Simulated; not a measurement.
# In4O6, PBE: a self-consistent calculation at fixed positions

Program: an electronic-structure code (development build), plane waves with its own PAW datasets. The cell is strained, with displaced atoms. It was generated, and needn't be a real material.

## Input

Lengths are in Å, energies in eV and positions fractional. Keys for the starting density, mixing and convergence are left out.

```yaml
crystal:
  lattice:
    - [2.774983, 4.803881, -0.005125]
    - [-2.769067, 4.800465, -0.034771]
    - [0.02416, -3.221752, 4.879683]
  atoms:
    - { symbol: In, position: [0.339579, 0.358477, 0.072711] }
    - { symbol: In, position: [0.164193, 0.138667, 0.440517] }
    - { symbol: In, position: [0.643653, 0.624883, 0.923949] }
    - { symbol: In, position: [0.87062, 0.844479, 0.566691] }
    - { symbol: O, position: [0.547054, 0.94233, 0.751843] }
    - { symbol: O, position: [0.233236, 0.577147, 0.76479] }
    - { symbol: O, position: [0.961803, 0.238128, 0.742479] }
    - { symbol: O, position: [0.466446, 0.030828, 0.24442] }
    - { symbol: O, position: [0.740603, 0.441722, 0.237784] }
    - { symbol: O, position: [0.048928, 0.761329, 0.25517] }
kpoints:
  mp_grid: { grid: [4, 4, 4], shift: [0.0, 0.5, 0.5] }
magnetization:
  spin_polarized: false
scf:
  occupations: { method: fermi_dirac }
  lower_state_search: "off"
hamiltonian:
  pseudopotentials: { kind: paw }
  xc: pbe
basis:
  ecutwfc: 420
```

## Result

- Free energy: -25796.0256 eV per cell, -2579.6026 eV per atom (its zero depends on the PAW datasets)
- Energy extrapolated to zero smearing: -25796.0256 eV per cell
- Valence electrons: 88
- k-points at the start of the run: 32
- Spin: not polarised

Electrons near each atom are the smooth valence density's integral over a sphere (radii in Å: In 1.40, O 0.95). The spheres may overlap, only waves up to 11 Å⁻¹ are summed, and the values aren't ionic charges.

| Atom | Electrons |
|---|---|
| In 1 | 11.60 |
| In 2 | 11.57 |
| In 3 | 11.59 |
| In 4 | 11.67 |
| O 5 | 5.65 |
| O 6 | 5.71 |
| O 7 | 5.70 |
| O 8 | 5.68 |
| O 9 | 5.65 |
| O 10 | 5.69 |

Long-wave Fourier components of the smooth valence density, as its integral over the cell times exp(-iG·r), in electrons:

| h k l | d, Å | Re | Im |
|---|---|---|---|
| 0 0 1 | 4.866 | 0.16 | 0.59 |
| 1 1 -1 | 4.573 | -0.75 | -0.84 |
| 1 0 0 | 4.570 | 0.66 | -1.75 |
| 0 1 0 | 4.541 | 0.03 | 1.42 |
| 0 1 -1 | 4.035 | -13.2 | -0.46 |
| 1 0 -1 | 4.003 | -12.8 | -0.87 |
| 1 1 0 | 3.996 | -11.8 | -0.60 |
| 1 1 -2 | 2.917 | -21.8 | -0.79 |
| 1 0 1 | 2.913 | -21.8 | 1.66 |
| 0 1 1 | 2.886 | -23.8 | -1.10 |
| 2 1 -1 | 2.774 | 16.4 | 0.31 |
| 1 -1 0 | 2.772 | 15.1 | -1.78 |
| 1 2 -1 | 2.771 | 15.7 | 2.31 |
| 0 1 -2 | 2.509 | 0.92 | -0.89 |

This state isn't known to be the ground state.
